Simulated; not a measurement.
# SrTl, PBEsol: a self-consistent calculation at fixed positions

Program: an electronic-structure code (development build), plane waves with its own PAW datasets. The cell matches entry 1527197 of the Crystallography Open Database, at 1.009 times its volume per atom.

## Input

Lengths are in Å, energies in eV and positions fractional. Keys for the starting density, mixing and convergence are left out.

```yaml
crystal:
  lattice:
    - [4.050114, 0.0, 0.0]
    - [0.0, 4.050114, 0.0]
    - [0.0, 0.0, 4.050114]
  atoms:
    - { symbol: Sr, position: [0.0, 0.0, 0.0] }
    - { symbol: Tl, position: [0.5, 0.5, 0.5] }
kpoints:
  mp_grid: { grid: [5, 5, 5], shift: [0.0, 0.0, 0.0] }
magnetization:
  spin_polarized: false
scf:
  occupations: { method: fermi_dirac, width: 0.129 }
  lower_state_search: "off"
hamiltonian:
  pseudopotentials: { kind: paw }
  xc: pbesol
basis:
  ecutwfc: 420
```

## Result

- Free energy: -14788.8280 eV per cell, -7394.4140 eV per atom (its zero depends on the PAW datasets)
- Energy extrapolated to zero smearing: -14788.7844 eV per cell
- Valence electrons: 23
- k-points at the start of the run: 10
- Spin: not polarised

Electrons near each atom are the smooth valence density's integral over a sphere (radii in Å: Sr 1.40, Tl 1.40). The spheres may overlap, only waves up to 11 Å⁻¹ are summed, and the values aren't ionic charges.

| Atom | Electrons |
|---|---|
| Sr 1 | 8.03 |
| Tl 2 | 11.32 |

Long-wave Fourier components of the smooth valence density, as its integral over the cell times exp(-iG·r), in electrons:

| h k l | d, Å | Re | Im |
|---|---|---|---|
| 0 0 1 | 4.050 | -2.87 | 0.00 |
| 0 1 0 | 4.050 | -2.87 | 0.00 |
| 1 0 0 | 4.050 | -2.87 | 0.00 |
| 0 1 1 | 2.864 | 10.8 | 0.00 |
| 0 1 -1 | 2.864 | 10.8 | 0.00 |
| 1 0 1 | 2.864 | 10.8 | 0.00 |
| 1 0 -1 | 2.864 | 10.8 | 0.00 |
| 1 1 0 | 2.864 | 10.8 | 0.00 |
| 1 -1 0 | 2.864 | 10.8 | 0.00 |
| 1 1 1 | 2.338 | -1.62 | 0.00 |
| 1 1 -1 | 2.338 | -1.62 | 0.00 |
| 1 -1 1 | 2.338 | -1.62 | 0.00 |
| 1 -1 -1 | 2.338 | -1.62 | 0.00 |
| 0 0 2 | 2.025 | 6.26 | 0.00 |

This state isn't known to be the ground state.
